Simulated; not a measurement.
# I4O8Sr4Bi4La3Br3Ga, r2SCAN: a self-consistent calculation at fixed positions

Program: an electronic-structure code (development build), plane waves with its own PAW datasets. The cell is a stack of two films. It was generated, and needn't be a real material.

## Input

Lengths are in Å, energies in eV and positions fractional. Keys for the starting density, mixing and convergence are left out.

```yaml
crystal:
  lattice:
    - [5.781353, 0.020582, 0.012573]
    - [0.020819, 5.872341, -0.004477]
    - [0.042297, -0.01489, 19.52349]
  atoms:
    - { symbol: I, position: [0.952549, 0.206389, 0.060519] }
    - { symbol: I, position: [0.963693, 0.676131, 0.38734] }
    - { symbol: I, position: [0.450528, 0.651168, 0.045735] }
    - { symbol: I, position: [0.46633, 0.180891, 0.37946] }
    - { symbol: O, position: [0.224527, 0.953348, 0.212683] }
    - { symbol: O, position: [0.21025, 0.425592, 0.542926] }
    - { symbol: O, position: [0.728849, 0.450036, 0.202461] }
    - { symbol: O, position: [0.686207, 0.920635, 0.537528] }
    - { symbol: O, position: [0.196602, 0.452569, 0.21339] }
    - { symbol: O, position: [0.21218, 0.93186, 0.532426] }
    - { symbol: O, position: [0.72207, 0.946041, 0.217267] }
    - { symbol: O, position: [0.728343, 0.465044, 0.541959] }
    - { symbol: Sr, position: [0.921949, 0.20316, 0.280142] }
    - { symbol: Sr, position: [0.950557, 0.692859, 0.594084] }
    - { symbol: Sr, position: [0.453309, 0.168686, 0.156924] }
    - { symbol: Sr, position: [0.478302, 0.656627, 0.471951] }
    - { symbol: Bi, position: [0.953541, 0.705856, 0.160053] }
    - { symbol: Bi, position: [0.975529, 0.193195, 0.484783] }
    - { symbol: Bi, position: [0.4343, 0.71016, 0.272268] }
    - { symbol: Bi, position: [0.469411, 0.179229, 0.591844] }
    - { symbol: La, position: [0.700694, 0.59918, 0.75043] }
    - { symbol: La, position: [0.723572, 0.078493, 0.914682] }
    - { symbol: La, position: [0.1936, 0.078898, 0.74584] }
    - { symbol: Br, position: [0.20142, 0.585519, 0.74796] }
    - { symbol: Br, position: [0.710971, 0.576924, 0.907829] }
    - { symbol: Br, position: [0.212783, 0.084785, 0.903863] }
    - { symbol: Ga, position: [0.681472, 0.073171, 0.754392] }
kpoints:
  mp_grid: { grid: [3, 3, 1], shift: [0.0, 0.0, 0.0] }
magnetization:
  spin_polarized: false
scf:
  occupations: { method: gaussian, width: 0.0958 }
  lower_state_search: "off"
hamiltonian:
  pseudopotentials: { kind: paw }
  xc: r2scan
basis:
  ecutwfc: 500
```

## Result

- Free energy: -129511.4574 eV per cell, -4796.7206 eV per atom (its zero depends on the PAW datasets)
- Energy extrapolated to zero smearing: -129511.4465 eV per cell
- Valence electrons: 283
- k-points at the start of the run: 5
- Spin: not polarised

Electrons near each atom are the smooth valence density's integral over a sphere (radii in Å: I 1.40, O 0.95, Sr 1.40, Bi 1.40, La 1.40, Br 1.40, Ga 1.40). The spheres may overlap, only waves up to 11 Å⁻¹ are summed, and the values aren't ionic charges.

| Atom | Electrons |
|---|---|
| I 1 | 15.17 |
| I 2 | 15.19 |
| I 3 | 15.14 |
| I 4 | 15.19 |
| O 5 | 5.71 |
| O 6 | 5.68 |
| O 7 | 5.66 |
| O 8 | 5.66 |
| O 9 | 5.63 |
| O 10 | 5.65 |
| O 11 | 5.70 |
| O 12 | 5.70 |
| Sr 13 | 8.16 |
| Sr 14 | 8.34 |
| Sr 15 | 8.25 |
| Sr 16 | 8.19 |
| Bi 17 | 12.69 |
| Bi 18 | 12.63 |
| Bi 19 | 12.59 |
| Bi 20 | 12.67 |
| La 21 | 8.30 |
| La 22 | 8.14 |
| La 23 | 8.28 |
| Br 24 | 6.27 |
| Br 25 | 6.19 |
| Br 26 | 6.20 |
| Ga 27 | 12.23 |

Long-wave Fourier components of the smooth valence density, as its integral over the cell times exp(-iG·r), in electrons:

| h k l | d, Å | Re | Im |
|---|---|---|---|
| 0 0 1 | 19.523 | -25.3 | -31.0 |
| 0 0 2 | 9.762 | -0.43 | -18.5 |
| 0 0 3 | 6.508 | -28.2 | -3.89 |
| 0 1 0 | 5.872 | 9.97 | -5.84 |
| 1 0 0 | 5.781 | -3.85 | 14.4 |
| 0 1 -1 | 5.626 | -11.8 | -8.85 |
| 0 1 1 | 5.621 | 11.5 | 16.0 |
| 1 0 1 | 5.550 | -9.01 | -0.10 |
| 1 0 -1 | 5.537 | 9.37 | 13.6 |
| 0 1 -2 | 5.035 | -7.89 | -16.5 |
| 0 1 2 | 5.029 | -5.86 | -4.56 |
| 1 0 2 | 4.984 | 0.64 | -5.66 |
| 1 0 -2 | 4.965 | 10.7 | 2.91 |
| 0 0 4 | 4.881 | 29.8 | -9.80 |

This state isn't known to be the ground state.
